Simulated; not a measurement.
# F6SrVRb2, PBE: a self-consistent calculation at fixed positions

Program: an electronic-structure code (development build), plane waves with its own PAW datasets. The cell is a known structure type with other elements put in, then strained and with its atoms displaced. It was generated, and needn't be a real material.

## Input

Lengths are in Å, energies in eV and positions fractional. Keys for the starting density, mixing and convergence are left out.

```yaml
crystal:
  lattice:
    - [0.017018, 4.242547, 4.22504]
    - [4.268928, -0.018298, 4.260356]
    - [4.264544, 4.27348, -0.013914]
  atoms:
    - { symbol: F, position: [0.738049, 0.259564, 0.214963] }
    - { symbol: F, position: [0.231681, 0.755245, 0.243111] }
    - { symbol: F, position: [0.24585, 0.798107, 0.750508] }
    - { symbol: F, position: [0.803285, 0.256041, 0.757687] }
    - { symbol: F, position: [0.257412, 0.286553, 0.69171] }
    - { symbol: F, position: [0.774687, 0.768675, 0.236061] }
    - { symbol: Sr, position: [0.546245, 0.485432, 0.468704] }
    - { symbol: V, position: [0.985238, 0.016704, 0.989437] }
    - { symbol: Rb, position: [0.275932, 0.226013, 0.243535] }
    - { symbol: Rb, position: [0.746358, 0.72535, 0.747399] }
kpoints:
  mp_grid: { grid: [4, 4, 4], shift: [0.5, 0.0, 0.0] }
magnetization:
  spin_polarized: false
scf:
  occupations: { method: fermi_dirac }
  lower_state_search: "off"
hamiltonian:
  pseudopotentials: { kind: paw }
  xc: pbe
basis:
  ecutwfc: 420
```

## Result

- Free energy: -17851.0617 eV per cell, -1785.1062 eV per atom (its zero depends on the PAW datasets)
- Energy extrapolated to zero smearing: -17850.8673 eV per cell
- Valence electrons: 83
- k-points at the start of the run: 32
- Spin: not polarised

Electrons near each atom are the smooth valence density's integral over a sphere (radii in Å: F 0.96, Sr 1.40, V 1.40, Rb 1.40). The spheres may overlap, only waves up to 11 Å⁻¹ are summed, and the values aren't ionic charges.

| Atom | Electrons |
|---|---|
| F 1 | 6.79 |
| F 2 | 6.72 |
| F 3 | 6.74 |
| F 4 | 6.81 |
| F 5 | 6.75 |
| F 6 | 6.77 |
| Sr 7 | 8.53 |
| V 8 | 13.02 |
| Rb 9 | 7.48 |
| Rb 10 | 7.49 |

Long-wave Fourier components of the smooth valence density, as its integral over the cell times exp(-iG·r), in electrons:

| h k l | d, Å | Re | Im |
|---|---|---|---|
| 0 1 0 | 4.939 | 4.27 | -1.86 |
| 0 0 1 | 4.933 | 4.07 | -0.93 |
| 1 1 1 | 4.911 | 13.2 | -0.04 |
| 1 0 0 | 4.885 | 5.86 | 2.56 |
| 1 0 1 | 4.267 | 17.4 | 6.39 |
| 0 1 1 | 4.258 | 17.7 | 0.41 |
| 1 1 0 | 4.249 | 17.2 | -2.36 |
| 0 1 -1 | 3.029 | 11.1 | 0.54 |
| 1 1 2 | 3.019 | 11.1 | 5.68 |
| 1 2 1 | 3.015 | 10.8 | 4.74 |
| 1 -1 0 | 3.010 | 10.3 | -2.91 |
| 1 0 -1 | 3.000 | 10.2 | 0.22 |
| 2 1 1 | 2.994 | 11.4 | 4.58 |
| 1 0 2 | 2.581 | 0.09 | 1.17 |

This state isn't known to be the ground state.
